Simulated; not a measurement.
# Ag2S4Fe2, PBEsol: a self-consistent calculation at fixed positions

Program: an electronic-structure code (development build), plane waves with its own PAW datasets. The cell is strained, with displaced atoms. It was generated, and needn't be a real material.

## Input

Lengths are in Å, energies in eV and positions fractional. Keys for the starting density, mixing and convergence are left out.

```yaml
crystal:
  lattice:
    - [-0.120127, 5.568856, -0.125543]
    - [5.613885, -0.120127, -0.019296]
    - [2.764436, 2.838595, -5.050367]
  atoms:
    - { symbol: Ag, position: [0.009537, 0.998352, 0.994444] }
    - { symbol: Ag, position: [0.739302, 0.237507, 0.504087] }
    - { symbol: S, position: [0.379278, 0.421714, 0.746617] }
    - { symbol: S, position: [0.588838, 0.129431, 0.251736] }
    - { symbol: S, position: [0.880565, 0.836754, 0.751845] }
    - { symbol: S, position: [0.164331, 0.627798, 0.23876] }
    - { symbol: Fe, position: [0.498565, 0.503156, 0.002028] }
    - { symbol: Fe, position: [0.235629, 0.741718, 0.510697] }
kpoints:
  mp_grid: { grid: [4, 4, 4], shift: [0.0, 0.5, 0.0] }
magnetization:
  spin_polarized: false
scf:
  occupations: { method: fermi_dirac }
  lower_state_search: "off"
hamiltonian:
  pseudopotentials: { kind: paw }
  xc: pbesol
basis:
  ecutwfc: 420
```

## Result

- Free energy: -27482.6978 eV per cell, -3435.3372 eV per atom (its zero depends on the PAW datasets)
- Energy extrapolated to zero smearing: -27482.5610 eV per cell
- Valence electrons: 94
- k-points at the start of the run: 32
- Spin: not polarised

Electrons near each atom are the smooth valence density's integral over a sphere (radii in Å: Ag 1.40, S 1.32, Fe 1.40). The spheres may overlap, only waves up to 11 Å⁻¹ are summed, and the values aren't ionic charges.

| Atom | Electrons |
|---|---|
| Ag 1 | 18.14 |
| Ag 2 | 18.14 |
| S 3 | 5.44 |
| S 4 | 5.41 |
| S 5 | 5.52 |
| S 6 | 5.45 |
| Fe 7 | 16.04 |
| Fe 8 | 15.96 |

Long-wave Fourier components of the smooth valence density, as its integral over the cell times exp(-iG·r), in electrons:

| h k l | d, Å | Re | Im |
|---|---|---|---|
| 0 0 1 | 4.974 | 0.25 | 1.74 |
| 1 0 1 | 4.951 | 1.43 | -1.21 |
| 0 1 1 | 4.904 | -0.76 | 2.10 |
| 0 1 0 | 4.869 | 1.08 | -0.05 |
| 1 0 0 | 4.762 | 0.84 | -0.37 |
| 1 -1 0 | 4.037 | -0.09 | -1.13 |
| 1 1 1 | 3.867 | 0.24 | -2.88 |
| 1 -1 1 | 3.177 | 49.4 | 9.89 |
| 1 1 2 | 3.110 | 48.9 | -9.55 |
| 1 -1 -1 | 3.094 | 48.6 | -9.89 |
| 1 1 0 | 2.999 | 48.1 | 12.6 |
| 1 0 2 | 2.907 | 0.83 | 2.14 |
| 0 1 2 | 2.865 | 3.39 | -0.16 |
| 0 1 -1 | 2.844 | 1.98 | 1.91 |

This state isn't known to be the ground state.
